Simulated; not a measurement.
# Sr2PdO3, B3LYP: a self-consistent calculation at fixed positions

Program: an electronic-structure code (development build), plane waves with its own PAW datasets. The cell is a known structure type with other elements put in, then strained and with its atoms displaced. It was generated, and needn't be a real material.

## Input

Lengths are in Å, energies in eV and positions fractional. Keys for the starting density, mixing and convergence are left out.

```yaml
crystal:
  lattice:
    - [-0.058754, 0.094799, 3.721397]
    - [0.112812, -3.994956, -0.100823]
    - [6.17134, 1.765723, -1.912403]
  atoms:
    - { symbol: Sr, position: [0.446004, 0.440077, 0.768134] }
    - { symbol: Sr, position: [0.627669, 0.584664, 0.282214] }
    - { symbol: Pd, position: [0.984367, 0.032584, 0.971901], spin: 1.0 }
    - { symbol: O, position: [0.011292, 0.578685, 0.009572] }
    - { symbol: O, position: [0.14036, 0.200386, 0.284511] }
    - { symbol: O, position: [0.838277, 0.837324, 0.638669] }
kpoints:
  mp_grid: { grid: [3, 3, 2], shift: [0, 0, 0] }
magnetization:
  spin_polarized: true
scf:
  occupations: { method: cold, width: 0.23 }
hamiltonian:
  pseudopotentials: { kind: paw }
  xc: b3lyp
basis:
  ecutwfc: 420
```

## Result

The hybrid ran on the mesh above. Its free energy and density were then corrected to a 5×5×3 mesh, by adding the change that a BLYP run showed between the two meshes.

- Free energy: -15809.0223 eV per cell, -2634.8370 eV per atom (its zero depends on the PAW datasets)
- Valence electrons: 56
- k-points at the start of the run: 10
- Spin: collinear, with every site's spin moment under 0.01 μB

Electrons near each atom are the smooth valence density's integral over a sphere (radii in Å: Sr 1.40, Pd 1.40, O 0.95). The spheres may overlap, only waves up to 11 Å⁻¹ are summed, and the values aren't ionic charges.

| Atom | Electrons |
|---|---|
| Sr 1 | 8.22 |
| Sr 2 | 8.24 |
| Pd 3 | 17.87 |
| O 4 | 5.84 |
| O 5 | 5.70 |
| O 6 | 5.67 |

Long-wave Fourier components of the smooth valence density, as the integral over the cell of the density times exp(-iG·r), in electrons:

| h k l | d, Å | Re | Im |
|---|---|---|---|
| 0 0 1 | 6.189 | 15.7 | 1.31 |
| 0 1 0 | 3.859 | 2.32 | 0.05 |
| 0 1 -1 | 3.733 | 9.15 | -5.57 |
| 1 0 -1 | 3.589 | 17.0 | -1.49 |
| 1 0 0 | 3.530 | 14.5 | 3.49 |
| 0 0 2 | 3.094 | 1.43 | 3.97 |
| 0 1 1 | 2.952 | 2.82 | -0.06 |
| 1 0 -2 | 2.804 | 14.5 | 1.63 |
| 0 1 -2 | 2.789 | 6.01 | 2.40 |
| 1 -1 0 | 2.788 | 23.2 | 1.74 |
| 1 0 1 | 2.721 | 10.7 | -2.00 |
| 1 1 -1 | 2.654 | 20.8 | -4.22 |
| 1 -1 -1 | 2.603 | 2.09 | -0.33 |
| 1 -1 1 | 2.485 | 1.93 | 2.59 |

This state isn't known to be the ground state.
